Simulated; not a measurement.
# Bi2Cd2La2Se4, Hartree-Fock: a self-consistent calculation at fixed positions

Program: an electronic-structure code (development build), plane waves with its own PAW datasets. The cell is a known structure type with other elements put in, then strained and with its atoms displaced. It was generated, and needn't be a real material.

## Input

Lengths are in Å, energies in eV and positions fractional. Keys for the starting density, mixing and convergence are left out.

```yaml
crystal:
  lattice:
    - [0.02269, 4.141433, -0.009543]
    - [6.608874, -2.033751, -0.011887]
    - [0.176612, 0.024049, -10.074695]
  atoms:
    - { symbol: Bi, position: [0.301229, 0.583788, 0.306729] }
    - { symbol: Bi, position: [0.70244, 0.433052, 0.691409] }
    - { symbol: Cd, position: [0.014021, 0.002843, 0.503667] }
    - { symbol: Cd, position: [0.999283, 0.006418, 0.004082] }
    - { symbol: La, position: [0.362053, 0.723041, 0.920487] }
    - { symbol: La, position: [0.645461, 0.270318, 0.082627] }
    - { symbol: Se, position: [0.912141, 0.838117, 0.260107] }
    - { symbol: Se, position: [0.060042, 0.156354, 0.756067] }
    - { symbol: Se, position: [0.350708, 0.715384, 0.561397] }
    - { symbol: Se, position: [0.658063, 0.285603, 0.4389] }
kpoints:
  mp_grid: { grid: [4, 2, 1], shift: [0, 0, 0] }
magnetization:
  spin_polarized: false
scf:
  occupations: { method: fermi_dirac }
hamiltonian:
  pseudopotentials: { kind: paw }
  xc: hf
basis:
  ecutwfc: 420
```

## Result

The hybrid ran on the mesh above. Its free energy and density were then corrected to a 5×3×2 mesh, by adding the change that a PBE run showed between the two meshes.

- Free energy: -74989.1669 eV per cell, -7498.9167 eV per atom (its zero depends on the PAW datasets)
- Valence electrons: 156
- k-points at the start of the run: 6
- Spin: not polarised

Electrons near each atom are the smooth valence density's integral over a sphere (radii in Å: Bi 1.40, Cd 1.40, La 1.40, Se 1.40). The spheres may overlap, only waves up to 11 Å⁻¹ are summed, and the values aren't ionic charges.

| Atom | Electrons |
|---|---|
| Bi 1 | 12.72 |
| Bi 2 | 12.61 |
| Cd 3 | 18.53 |
| Cd 4 | 19.19 |
| La 5 | 8.05 |
| La 6 | 8.10 |
| Se 7 | 15.19 |
| Se 8 | 15.14 |
| Se 9 | 15.16 |
| Se 10 | 15.14 |

Long-wave Fourier components of the smooth valence density, as its integral over the cell times exp(-iG·r), in electrons:

| h k l | d, Å | Re | Im |
|---|---|---|---|
| 0 0 1 | 10.074 | -21.7 | -0.27 |
| 0 1 0 | 6.619 | 20.5 | 0.33 |
| 0 1 1 | 5.583 | 27.4 | -2.15 |
| 0 1 -1 | 5.481 | -4.87 | -1.74 |
| 0 0 2 | 5.037 | 17.2 | 0.68 |
| 0 1 2 | 4.048 | 27.4 | -1.73 |
| 0 1 -2 | 3.970 | 25.1 | -1.82 |
| 1 0 0 | 3.965 | 26.1 | 1.32 |
| 1 -1 0 | 3.940 | 24.9 | 1.81 |
| 1 0 1 | 3.702 | 14.7 | 1.30 |
| 1 0 -1 | 3.676 | 3.56 | -0.39 |
| 1 -1 -1 | 3.671 | 15.7 | 2.29 |
| 1 -1 1 | 3.667 | 4.79 | 2.60 |
| 0 0 3 | 3.358 | 7.52 | -0.17 |

This state isn't known to be the ground state.
